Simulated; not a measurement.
# B4Ni4Gd2, PBE: a self-consistent calculation at fixed positions

Program: an electronic-structure code (development build), plane waves with its own PAW datasets. The cell is a known structure type with other elements put in, at an estimated volume. It was generated, and needn't be a real material.

## Input

Lengths are in Å, energies in eV and positions fractional. Keys for the starting density, mixing and convergence are left out.

```yaml
crystal:
  lattice:
    - [0.0, 4.44132678, 2.7916914]
    - [0.0, -4.44132678, 2.7916914]
    - [5.15816424, 0.0, -2.7916914]
  atoms:
    - { symbol: B, position: [0.694, 0.806, 0.25] }
    - { symbol: B, position: [0.056, 0.444, 0.25] }
    - { symbol: B, position: [0.306, 0.194, 0.75] }
    - { symbol: B, position: [0.944, 0.556, 0.75] }
    - { symbol: Ni, position: [0.74713, 0.49713, 0.99426] }
    - { symbol: Ni, position: [0.00287, 0.75287, 0.50574] }
    - { symbol: Ni, position: [0.25287, 0.50287, 0.00574] }
    - { symbol: Ni, position: [0.99713, 0.24713, 0.49426] }
    - { symbol: Gd, position: [0.375, 0.125, 0.25] }
    - { symbol: Gd, position: [0.625, 0.875, 0.75] }
kpoints:
  mp_grid: { grid: [4, 4, 4], shift: [0.0, 0.0, 0.0] }
magnetization:
  spin_polarized: true
scf:
  occupations: { method: fermi_dirac }
hamiltonian:
  pseudopotentials: { kind: paw }
  xc: pbe
basis:
  ecutwfc: 420
```

## Result

- Free energy: -42650.9220 eV per cell, -4265.0922 eV per atom (its zero depends on the PAW datasets)
- Energy extrapolated to zero smearing: -42650.8035 eV per cell
- Valence electrons: 120
- k-points at the start of the run: 18
- Spin: collinear
- Total spin moment of the cell: about 14.7 μB

Electrons near each atom are the smooth valence density's integral over a sphere (radii in Å: B 1.15, Ni 1.38, Gd 1.40). The spheres may overlap, only waves up to 11 Å⁻¹ are summed, and the values aren't ionic charges. The spin moments are the program's own, from other spheres that don't overlap.

| Atom | Electrons | Spin moment, μB |
|---|---|---|
| B 1 | 2.88 | 0.00 |
| B 2 | 2.88 | 0.00 |
| B 3 | 2.88 | 0.00 |
| B 4 | 2.88 | 0.00 |
| Ni 5 | 18.35 | 0.06 |
| Ni 6 | 18.35 | 0.06 |
| Ni 7 | 18.35 | 0.06 |
| Ni 8 | 18.35 | 0.06 |
| Gd 9 | 15.74 | 6.97 |
| Gd 10 | 15.74 | 6.97 |

Long-wave Fourier components of the smooth valence density, as its integral over the cell times exp(-iG·r), in electrons:

| h k l | d, Å | Re | Im |
|---|---|---|---|
| 0 1 0 | 4.297 | -14.1 | 0.00 |
| 0 1 -1 | 4.297 | -14.1 | 0.00 |
| 1 0 0 | 4.297 | 14.1 | 0.00 |
| 1 0 -1 | 4.297 | -14.1 | 0.00 |
| 1 -1 1 | 3.366 | -16.4 | 0.00 |
| 1 -1 -1 | 3.366 | 16.4 | 0.00 |
| 0 1 1 | 2.781 | -39.9 | 0.00 |
| 0 1 -2 | 2.781 | -39.9 | 0.00 |
| 1 0 1 | 2.781 | -39.9 | 0.00 |
| 1 0 -2 | 2.781 | 39.9 | 0.00 |
| 0 0 2 | 2.579 | 27.7 | 0.00 |
| 1 -2 0 | 2.536 | -9.21 | 0.00 |
| 1 -2 1 | 2.536 | 9.21 | 0.00 |
| 2 -1 0 | 2.536 | 9.21 | 0.00 |

This state isn't known to be the ground state.
